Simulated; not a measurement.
# Br8NbLi6, r2SCAN: a self-consistent calculation at fixed positions

Program: an electronic-structure code (development build), plane waves with its own PAW datasets. The cell is a known structure type with other elements put in, then strained and with its atoms displaced. It was generated, and needn't be a real material.

## Input

Lengths are in Å, energies in eV and positions fractional. Keys for the starting density, mixing and convergence are left out.

```yaml
crystal:
  lattice:
    - [-0.033092, 5.703782, 5.499222]
    - [5.485453, 0.136239, 5.329891]
    - [5.550436, 5.599434, 0.071255]
  atoms:
    - { symbol: Br, position: [0.262183, 0.26446, 0.235546] }
    - { symbol: Br, position: [0.747863, 0.750563, 0.759561] }
    - { symbol: Nb, position: [0.029402, 0.951732, 0.982336] }
    - { symbol: Li, position: [0.517703, 0.004912, 0.976822] }
    - { symbol: Li, position: [0.489267, 0.001473, 0.520772] }
    - { symbol: Li, position: [0.031576, 0.50471, 0.478113] }
    - { symbol: Li, position: [0.992234, 0.506645, 0.008083] }
    - { symbol: Li, position: [0.486462, 0.470986, 0.009682] }
    - { symbol: Li, position: [0.008257, 0.969091, 0.520827] }
    - { symbol: Br, position: [0.745962, 0.255012, 0.262469] }
    - { symbol: Br, position: [0.230468, 0.746107, 0.261587] }
    - { symbol: Br, position: [0.233022, 0.789212, 0.736781] }
    - { symbol: Br, position: [0.769842, 0.24593, 0.723723] }
    - { symbol: Br, position: [0.224721, 0.230437, 0.796191] }
    - { symbol: Br, position: [0.760405, 0.737914, 0.246183] }
kpoints:
  mp_grid: { grid: [3, 3, 3], shift: [0.5, 0.0, 0.5] }
magnetization:
  spin_polarized: false
scf:
  occupations: { method: fermi_dirac }
  lower_state_search: "off"
hamiltonian:
  pseudopotentials: { kind: paw }
  xc: r2scan
basis:
  ecutwfc: 500
```

## Result

- Free energy: -28157.1229 eV per cell, -1877.1415 eV per atom (its zero depends on the PAW datasets)
- Energy extrapolated to zero smearing: -28156.9458 eV per cell
- Valence electrons: 87
- k-points at the start of the run: 14
- Spin: not polarised

Electrons near each atom are the smooth valence density's integral over a sphere (radii in Å: Br 1.40, Nb 1.40, Li 1.40). The spheres may overlap, only waves up to 11 Å⁻¹ are summed, and the values aren't ionic charges.

| Atom | Electrons |
|---|---|
| Br 1 | 6.18 |
| Br 2 | 6.16 |
| Nb 3 | 11.44 |
| Li 4 | 2.51 |
| Li 5 | 2.50 |
| Li 6 | 2.63 |
| Li 7 | 2.56 |
| Li 8 | 2.60 |
| Li 9 | 2.64 |
| Br 10 | 6.12 |
| Br 11 | 6.19 |
| Br 12 | 6.39 |
| Br 13 | 6.15 |
| Br 14 | 6.20 |
| Br 15 | 6.18 |

Long-wave Fourier components of the smooth valence density, as its integral over the cell times exp(-iG·r), in electrons:

| h k l | d, Å | Re | Im |
|---|---|---|---|
| 1 0 0 | 6.466 | 13.5 | -2.36 |
| 1 1 1 | 6.412 | 10.4 | 2.57 |
| 0 0 1 | 6.303 | 11.2 | 1.19 |
| 0 1 0 | 6.203 | 11.3 | 3.11 |
| 1 0 1 | 5.579 | 5.49 | -1.01 |
| 0 1 1 | 5.534 | 4.76 | 7.17 |
| 1 1 0 | 5.374 | 5.71 | 1.72 |
| 2 1 1 | 3.959 | 4.72 | -2.93 |
| 1 1 2 | 3.942 | 4.12 | 1.38 |
| 1 -1 0 | 3.917 | 3.82 | -6.44 |
| 1 0 -1 | 3.891 | 4.53 | -3.94 |
| 1 2 1 | 3.821 | 3.63 | 3.77 |
| 0 1 -1 | 3.788 | 4.52 | -3.89 |
| 2 1 2 | 3.392 | 6.21 | 0.59 |

This state isn't known to be the ground state.
